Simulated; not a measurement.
# K2DyC2O6, r2SCAN: a self-consistent calculation at fixed positions

Program: an electronic-structure code (development build), plane waves with its own PAW datasets. The cell is disordered. It was generated, and needn't be a real material.

## Input

Lengths are in Å, energies in eV and positions fractional. Keys for the starting density, mixing and convergence are left out.

```yaml
crystal:
  lattice:
    - [5.196604, 0.362792, -0.005888]
    - [-0.995619, 4.940649, 0.584668]
    - [0.276336, 0.443819, 6.756697]
  atoms:
    - { symbol: K, position: [0.099627, 0.529978, 0.049482] }
    - { symbol: K, position: [0.971655, 0.096882, 0.68657] }
    - { symbol: Dy, position: [0.380507, 0.697767, 0.486619] }
    - { symbol: C, position: [0.471914, 0.92567, 0.842404] }
    - { symbol: C, position: [0.784187, 0.454911, 0.394873] }
    - { symbol: O, position: [0.534002, 0.942832, 0.119922] }
    - { symbol: O, position: [0.449926, 0.294391, 0.773329] }
    - { symbol: O, position: [0.508949, 0.203473, 0.523463] }
    - { symbol: O, position: [0.611287, 0.60321, 0.149697] }
    - { symbol: O, position: [0.641791, 0.546168, 0.882304] }
    - { symbol: O, position: [0.25222, 0.059902, 0.01189] }
kpoints:
  mp_grid: { grid: [4, 4, 3], shift: [0.0, 0.0, 0.5] }
magnetization:
  spin_polarized: false
scf:
  occupations: { method: fermi_dirac, width: 0.0109 }
  lower_state_search: standard
hamiltonian:
  pseudopotentials: { kind: paw }
  xc: r2scan
basis:
  ecutwfc: 500
```

## Result

- Free energy: -17590.7130 eV per cell, -1599.1557 eV per atom (its zero depends on the PAW datasets)
- Energy extrapolated to zero smearing: -17590.7072 eV per cell
- Valence electrons: 82
- k-points at the start of the run: 26
- Spin: not polarised

Electrons near each atom are the smooth valence density's integral over a sphere (radii in Å: K 1.40, Dy 1.40, C 1.06, O 0.95). The spheres may overlap, only waves up to 11 Å⁻¹ are summed, and the values aren't ionic charges.

| Atom | Electrons |
|---|---|
| K 1 | 7.91 |
| K 2 | 7.89 |
| Dy 3 | 17.69 |
| C 4 | 3.17 |
| C 5 | 3.19 |
| O 6 | 5.37 |
| O 7 | 5.40 |
| O 8 | 5.48 |
| O 9 | 5.38 |
| O 10 | 5.36 |
| O 11 | 5.45 |

Long-wave Fourier components of the smooth valence density, as its integral over the cell times exp(-iG·r), in electrons:

| h k l | d, Å | Re | Im |
|---|---|---|---|
| 0 0 1 | 6.662 | -1.49 | 5.27 |
| 1 0 0 | 5.155 | -25.3 | -9.22 |
| 0 1 0 | 4.952 | -6.08 | 7.47 |
| 0 1 1 | 4.363 | 12.6 | 2.48 |
| 1 0 1 | 4.217 | 8.71 | 4.89 |
| 1 0 -1 | 3.950 | 6.50 | 2.50 |
| 1 -1 0 | 3.845 | -3.34 | 4.70 |
| 0 1 -1 | 3.674 | -9.67 | -9.30 |
| 1 -1 -1 | 3.465 | 1.75 | -18.8 |
| 1 1 0 | 3.348 | 6.57 | -13.4 |
| 0 0 2 | 3.331 | 17.6 | -5.49 |
| 1 -1 1 | 3.211 | 8.88 | -2.23 |
| 1 1 1 | 3.210 | -24.0 | 4.18 |
| 0 1 2 | 3.024 | -6.47 | 4.35 |

This state isn't known to be the ground state.
